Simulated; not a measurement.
# CdY, r2SCAN: a self-consistent calculation at fixed positions

Program: an electronic-structure code (development build), plane waves with its own PAW datasets. The cell is a known structure type with other elements put in, then strained and with its atoms displaced. It was generated, and needn't be a real material.

## Input

Lengths are in Å, energies in eV and positions fractional. Keys for the starting density, mixing and convergence are left out.

```yaml
crystal:
  lattice:
    - [3.809826, 0.014798, 0.013762]
    - [0.014798, 3.905347, -0.036257]
    - [0.013762, -0.036257, 3.698413]
  atoms:
    - { symbol: Cd, position: [0.024531, 0.008701, 0.018298] }
    - { symbol: "Y", position: [0.522667, 0.497542, 0.489689] }
kpoints:
  mp_grid: { grid: [5, 5, 5], shift: [0.0, 0.5, 0.0] }
magnetization:
  spin_polarized: false
scf:
  occupations: { method: fermi_dirac, width: 0.0747 }
  lower_state_search: "off"
hamiltonian:
  pseudopotentials: { kind: paw }
  xc: r2scan
basis:
  ecutwfc: 500
```

## Result

- Free energy: -12128.6871 eV per cell, -6064.3435 eV per atom (its zero depends on the PAW datasets)
- Energy extrapolated to zero smearing: -12128.6694 eV per cell
- Valence electrons: 31
- k-points at the start of the run: 63
- Spin: not polarised

Electrons near each atom are the smooth valence density's integral over a sphere (radii in Å: Cd 1.40, Y 1.40). The spheres may overlap, only waves up to 11 Å⁻¹ are summed, and the values aren't ionic charges.

| Atom | Electrons |
|---|---|
| Cd 1 | 18.80 |
| Y 2 | 8.72 |

Long-wave Fourier components of the smooth valence density, as the integral over the cell of the density times exp(-iG·r), in electrons:

| h k l | d, Å | Re | Im |
|---|---|---|---|
| 0 1 0 | 3.905 | 8.92 | -0.96 |
| 1 0 0 | 3.810 | 8.82 | -1.45 |
| 0 0 1 | 3.698 | 8.80 | -2.18 |
| 1 1 0 | 2.737 | 16.9 | -3.19 |
| 1 -1 0 | 2.716 | 16.9 | -1.95 |
| 0 1 -1 | 2.711 | 17.0 | 0.53 |
| 1 0 1 | 2.663 | 16.3 | -3.62 |
| 0 1 1 | 2.660 | 16.5 | -1.72 |
| 1 0 -1 | 2.644 | 16.5 | -1.38 |
| 1 -1 1 | 2.209 | 6.55 | -1.86 |
| 1 1 -1 | 2.209 | 6.79 | -0.29 |
| 1 1 1 | 2.192 | 6.21 | -3.03 |
| 1 -1 -1 | 2.170 | 6.76 | 0.91 |
| 0 2 0 | 1.952 | 11.6 | -0.89 |

This state isn't known to be the ground state.
